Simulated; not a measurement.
# Au3Ga3Mg3, r2SCANh: a self-consistent calculation at fixed positions

Program: an electronic-structure code (development build), plane waves with its own PAW datasets. The cell is a crystal's, with a point defect. It was generated, and needn't be a real material.

## Input

Lengths are in Å, energies in eV and positions fractional. Keys for the starting density, mixing and convergence are left out.

```yaml
crystal:
  lattice:
    - [7.361328, -0.026436, 0.001195]
    - [-3.703558, 6.426803, -0.001267]
    - [0.000547, -0.000354, 3.393094]
  atoms:
    - { symbol: Au, position: [0.047253, 0.054389, 0.974394] }
    - { symbol: Au, position: [0.305288, 0.665786, 0.524666] }
    - { symbol: Ga, position: [0.647352, 0.285532, 0.424672] }
    - { symbol: Au, position: [0.256034, 0.997006, 0.460446] }
    - { symbol: Ga, position: [0.70691, 0.723916, 0.534057] }
    - { symbol: Ga, position: [0.014278, 0.29151, 0.456399] }
    - { symbol: Mg, position: [0.61694, 0.972647, 0.986234] }
    - { symbol: Mg, position: [0.383669, 0.386844, 0.013415] }
    - { symbol: Mg, position: [0.994538, 0.614057, 0.956022] }
kpoints:
  mp_grid: { grid: [2, 2, 3], shift: [0, 0, 0] }
magnetization:
  spin_polarized: false
scf:
  occupations: { method: fermi_dirac }
hamiltonian:
  pseudopotentials: { kind: paw }
  xc: r2scanh
basis:
  ecutwfc: 500
```

## Result

The hybrid ran on the mesh above. Its free energy and density were then corrected to a 3×3×5 mesh, by adding the change that an r2SCAN run showed between the two meshes.

- Free energy: -56636.4572 eV per cell, -6292.9397 eV per atom (its zero depends on the PAW datasets)
- Valence electrons: 126
- k-points at the start of the run: 8
- Spin: not polarised

Electrons near each atom are the smooth valence density's integral over a sphere (radii in Å: Au 1.40, Ga 1.40, Mg 1.40). The spheres may overlap, only waves up to 11 Å⁻¹ are summed, and the values aren't ionic charges.

| Atom | Electrons |
|---|---|
| Au 1 | 18.30 |
| Au 2 | 18.07 |
| Ga 3 | 12.07 |
| Au 4 | 18.19 |
| Ga 5 | 11.92 |
| Ga 6 | 12.22 |
| Mg 7 | 8.96 |
| Mg 8 | 9.04 |
| Mg 9 | 8.93 |

Long-wave Fourier components of the smooth valence density, as its integral over the cell times exp(-iG·r), in electrons:

| h k l | d, Å | Re | Im |
|---|---|---|---|
| 0 1 0 | 6.413 | 12.1 | -0.42 |
| 1 -1 0 | 6.404 | 4.06 | 1.87 |
| 1 0 0 | 6.365 | 6.89 | -17.8 |
| 1 -2 0 | 3.709 | 15.7 | -5.76 |
| 1 1 0 | 3.686 | 9.27 | -12.3 |
| 2 -1 0 | 3.681 | 6.40 | 2.99 |
| 0 0 1 | 3.393 | -18.0 | -2.05 |
| 0 2 0 | 3.207 | -0.78 | -10.1 |
| 2 -2 0 | 3.202 | 2.53 | -1.02 |
| 2 0 0 | 3.182 | -4.28 | -13.1 |
| 0 1 -1 | 2.999 | 18.4 | -4.27 |
| 0 1 1 | 2.999 | -3.63 | -6.68 |
| 1 -1 1 | 2.999 | 10.8 | 4.16 |
| 1 -1 -1 | 2.998 | 19.8 | -2.84 |

This state isn't known to be the ground state.
